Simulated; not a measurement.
# Cu2Se4, r2SCAN: a self-consistent calculation at fixed positions

Program: an electronic-structure code (development build), plane waves with its own PAW datasets. The system is an isolated atom, molecule or cluster in a periodic box.

## Input

Lengths are in Å, energies in eV and positions fractional. Keys for the starting density, mixing and convergence are left out.

```yaml
crystal:
  lattice:
    - [14.36759, 0.0, 0.0]
    - [0.0, 14.36759, 0.0]
    - [0.0, 0.0, 14.36759]
  atoms:
    - { symbol: Cu, position: [0.5, 0.5, 0.5], spin: 1 }
    - { symbol: Se, position: [0.399663338, 0.407825799, 0.591622367] }
    - { symbol: Se, position: [0.592174201, 0.399663338, 0.408377633] }
    - { symbol: Se, position: [0.600336662, 0.592174201, 0.591622367] }
    - { symbol: Cu, position: [0.692510863, 0.692510863, 0.5], spin: 1 }
    - { symbol: Se, position: [0.407825799, 0.600336662, 0.408377633] }
kpoints:
  mp_grid: { grid: [1, 1, 1], shift: [0.0, 0.0, 0.0] }
magnetization:
  spin_polarized: true
scf:
  occupations: { method: fermi_dirac }
hamiltonian:
  pseudopotentials: { kind: paw }
  xc: r2scan
basis:
  ecutwfc: 500
```

## Result

- Free energy: -35167.7367 eV per cell, -5861.2895 eV per atom (its zero depends on the PAW datasets)
- Energy extrapolated to zero smearing: -35167.6821 eV per cell
- Valence electrons: 102
- k-points at the start of the run: 1
- Spin: collinear
- Total spin moment of the cell: about 6.0 μB

Electrons near each atom are the smooth valence density's integral over a sphere (radii in Å: Cu 1.40, Se 1.40). The spheres may overlap, only waves up to 11 Å⁻¹ are summed, and the values aren't ionic charges. The spin moments are the program's own, from other spheres that don't overlap.

| Atom | Electrons | Spin moment, μB |
|---|---|---|
| Cu 1 | 18.66 | 0.58 |
| Se 2 | 14.65 | 0.78 |
| Se 3 | 14.65 | 0.79 |
| Se 4 | 14.84 | 0.39 |
| Cu 5 | 18.04 | 0.07 |
| Se 6 | 14.65 | 0.78 |

Long-wave Fourier components of the smooth valence density, as its integral over the cell times exp(-iG·r), in electrons:

| h k l | d, Å | Re | Im |
|---|---|---|---|
| 0 0 1 | 14.368 | -90.0 | 0.09 |
| 0 1 0 | 14.368 | -77.0 | 17.4 |
| 1 0 0 | 14.368 | -77.0 | 17.4 |
| 0 1 1 | 10.159 | 67.4 | -17.6 |
| 0 1 -1 | 10.159 | 67.6 | -16.6 |
| 1 0 1 | 10.159 | 67.4 | -16.7 |
| 1 0 -1 | 10.159 | 67.5 | -17.6 |
| 1 1 0 | 10.159 | 46.4 | -12.3 |
| 1 -1 0 | 10.159 | 78.3 | 0.00 |
| 1 1 1 | 8.295 | -38.9 | 1.46 |
| 1 1 -1 | 8.295 | -39.0 | 22.8 |
| 1 -1 1 | 8.295 | -70.4 | 10.7 |
| 1 -1 -1 | 8.295 | -70.5 | -10.7 |
| 0 0 2 | 7.184 | 59.9 | -0.15 |

This state isn't known to be the ground state.
